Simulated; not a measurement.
# V3Cu2Ce, PBE +U: a self-consistent calculation at fixed positions

Program: an electronic-structure code (development build), plane waves with its own PAW datasets. The cell is a known structure type with other elements put in, then strained and with its atoms displaced. It was generated, and needn't be a real material.

## Input

Lengths are in Å, energies in eV and positions fractional. Keys for the starting density, mixing and convergence are left out.

```yaml
crystal:
  lattice:
    - [2.522688, 4.370149, 0.000509]
    - [-2.522783, 4.370204, -3.2e-05]
    - [0.000432, 0.000219, 4.027213]
  atoms:
    - { symbol: V, position: [0.472727, 0.542585, 0.482234] }
    - { symbol: V, position: [0.500657, 0.011297, 0.49572] }
    - { symbol: V, position: [0.005147, 0.493999, 0.512493] }
    - { symbol: Cu, position: [0.352874, 0.35825, 0.008578] }
    - { symbol: Cu, position: [0.673868, 0.664214, 0.985778] }
    - { symbol: Ce, position: [0.988574, 0.996656, 0.992419] }
kpoints:
  mp_grid: { grid: [4, 4, 5], shift: [0.0, 0.0, 0.0] }
magnetization:
  spin_polarized: true
scf:
  occupations: { method: fermi_dirac }
hamiltonian:
  pseudopotentials: { kind: paw }
  xc: pbe
  hubbard:
    projectors: all-electron-ortho-atomic
    sites:
      - { species: Cu, l: d, u_eff: 6.65 }
      - { species: V, l: d, u_eff: 2.18 }
basis:
  ecutwfc: 420
```

## Result

- Free energy: -28552.4666 eV per cell, -4758.7444 eV per atom (its zero depends on the PAW datasets)
- Energy extrapolated to zero smearing: -28552.3514 eV per cell
- Valence electrons: 89
- k-points at the start of the run: 42
- Spin: collinear
- Total spin moment of the cell: about 3.1 μB

Electrons near each atom are the smooth valence density's integral over a sphere (radii in Å: V 1.40, Cu 1.40, Ce 1.40). The spheres may overlap, only waves up to 11 Å⁻¹ are summed, and the values aren't ionic charges. The spin moments are the program's own, from other spheres that don't overlap.

| Atom | Electrons | Spin moment, μB |
|---|---|---|
| V 1 | 12.66 | -1.93 |
| V 2 | 12.56 | 2.08 |
| V 3 | 12.57 | 2.04 |
| Cu 4 | 19.19 | 0.02 |
| Cu 5 | 19.17 | 0.04 |
| Ce 6 | 9.50 | 0.16 |

Long-wave Fourier components of the smooth valence density, as its integral over the cell times exp(-iG·r), in electrons:

| h k l | d, Å | Re | Im |
|---|---|---|---|
| 1 1 0 | 4.370 | -15.7 | 2.42 |
| 0 1 0 | 4.370 | -21.6 | 3.15 |
| 1 0 0 | 4.370 | -20.5 | -0.05 |
| 0 0 1 | 4.027 | 9.42 | 0.30 |
| 1 0 1 | 2.962 | -4.72 | 5.11 |
| 1 1 1 | 2.962 | 3.38 | 0.77 |
| 0 1 -1 | 2.962 | -2.65 | -0.12 |
| 1 1 -1 | 2.961 | -0.19 | 4.03 |
| 0 1 1 | 2.961 | -5.62 | 0.00 |
| 1 0 -1 | 2.961 | -0.84 | 1.36 |
| 1 2 0 | 2.523 | 22.0 | -1.56 |
| 2 1 0 | 2.523 | 21.6 | -6.63 |
| 1 -1 0 | 2.523 | 21.9 | 2.89 |
| 2 2 0 | 2.185 | 4.59 | 3.49 |

This state isn't known to be the ground state. An open f shell has many self-consistent states, and a run often ends in a higher one.
